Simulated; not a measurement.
# Se4Gd4K4, a composed functional: a self-consistent calculation at fixed positions

Program: an electronic-structure code (development build), plane waves with its own PAW datasets. The cell is a known structure type with other elements put in, at an estimated volume. It was generated, and needn't be a real material.

## Input

Lengths are in Å, energies in eV and positions fractional. Keys for the starting density, mixing and convergence are left out.

```yaml
crystal:
  lattice:
    - [8.334142, 0.0, 0.0]
    - [0.0, 4.978986, 0.0]
    - [0.0, 0.0, 8.941915]
  atoms:
    - { symbol: Se, position: [0.2214, 0.25, 0.3956] }
    - { symbol: Se, position: [0.2786, 0.75, 0.8956] }
    - { symbol: Se, position: [0.7214, 0.25, 0.1044] }
    - { symbol: Se, position: [0.7786, 0.75, 0.6044] }
    - { symbol: Gd, position: [0.353, 0.25, 0.0757] }
    - { symbol: Gd, position: [0.147, 0.75, 0.5757] }
    - { symbol: Gd, position: [0.853, 0.25, 0.4243] }
    - { symbol: Gd, position: [0.647, 0.75, 0.9243] }
    - { symbol: K, position: [0.4867, 0.25, 0.6847] }
    - { symbol: K, position: [0.0133, 0.75, 0.1847] }
    - { symbol: K, position: [0.9867, 0.25, 0.8153] }
    - { symbol: K, position: [0.5133, 0.75, 0.3153] }
kpoints:
  mp_grid: { grid: [2, 4, 2], shift: [0.5, 0.5, 0.0] }
magnetization:
  spin_polarized: false
scf:
  occupations: { method: cold, width: 0.2299 }
  lower_state_search: "off"
hamiltonian:
  pseudopotentials: { kind: paw }
  xc:
    exchange: { pbe: { weight: 1.0, kappa: 1.049, mu: 0.2149 } }
    correlation: lyp
basis:
  ecutwfc: 420
```

## Result

- Free energy: -65312.8024 eV per cell, -5442.7335 eV per atom (its zero depends on the PAW datasets)
- Energy extrapolated to zero smearing: -65312.7194 eV per cell
- Valence electrons: 172
- k-points at the start of the run: 4
- Spin: not polarised

Electrons near each atom are the smooth valence density's integral over a sphere (radii in Å: Se 1.40, Gd 1.40, K 1.40). The spheres may overlap, only waves up to 11 Å⁻¹ are summed, and the values aren't ionic charges.

| Atom | Electrons |
|---|---|
| Se 1 | 15.07 |
| Se 2 | 15.07 |
| Se 3 | 15.07 |
| Se 4 | 15.07 |
| Gd 5 | 15.94 |
| Gd 6 | 15.94 |
| Gd 7 | 15.94 |
| Gd 8 | 15.94 |
| K 9 | 7.88 |
| K 10 | 7.88 |
| K 11 | 7.88 |
| K 12 | 7.88 |

Long-wave Fourier components of the smooth valence density, as its integral over the cell times exp(-iG·r), in electrons:

| h k l | d, Å | Re | Im |
|---|---|---|---|
| 1 0 1 | 6.097 | -29.4 | 0.00 |
| 1 0 -1 | 6.097 | -29.4 | 0.00 |
| 0 0 2 | 4.471 | 27.6 | 0.00 |
| 0 1 1 | 4.350 | -33.1 | 0.00 |
| 0 1 -1 | 4.350 | 33.1 | 0.00 |
| 2 0 0 | 4.167 | -37.9 | 0.00 |
| 1 0 2 | 3.940 | 13.7 | 0.00 |
| 1 0 -2 | 3.940 | -13.7 | 0.00 |
| 1 1 1 | 3.856 | 4.30 | 0.00 |
| 1 1 -1 | 3.856 | 4.30 | 0.00 |
| 1 -1 1 | 3.856 | -4.30 | 0.00 |
| 1 -1 -1 | 3.856 | -4.30 | 0.00 |
| 2 0 1 | 3.777 | 7.68 | 0.00 |
| 2 0 -1 | 3.777 | -7.68 | 0.00 |

A later search on this cell and these settings reached a state 55 meV per atom lower, so the state above isn't the ground state.
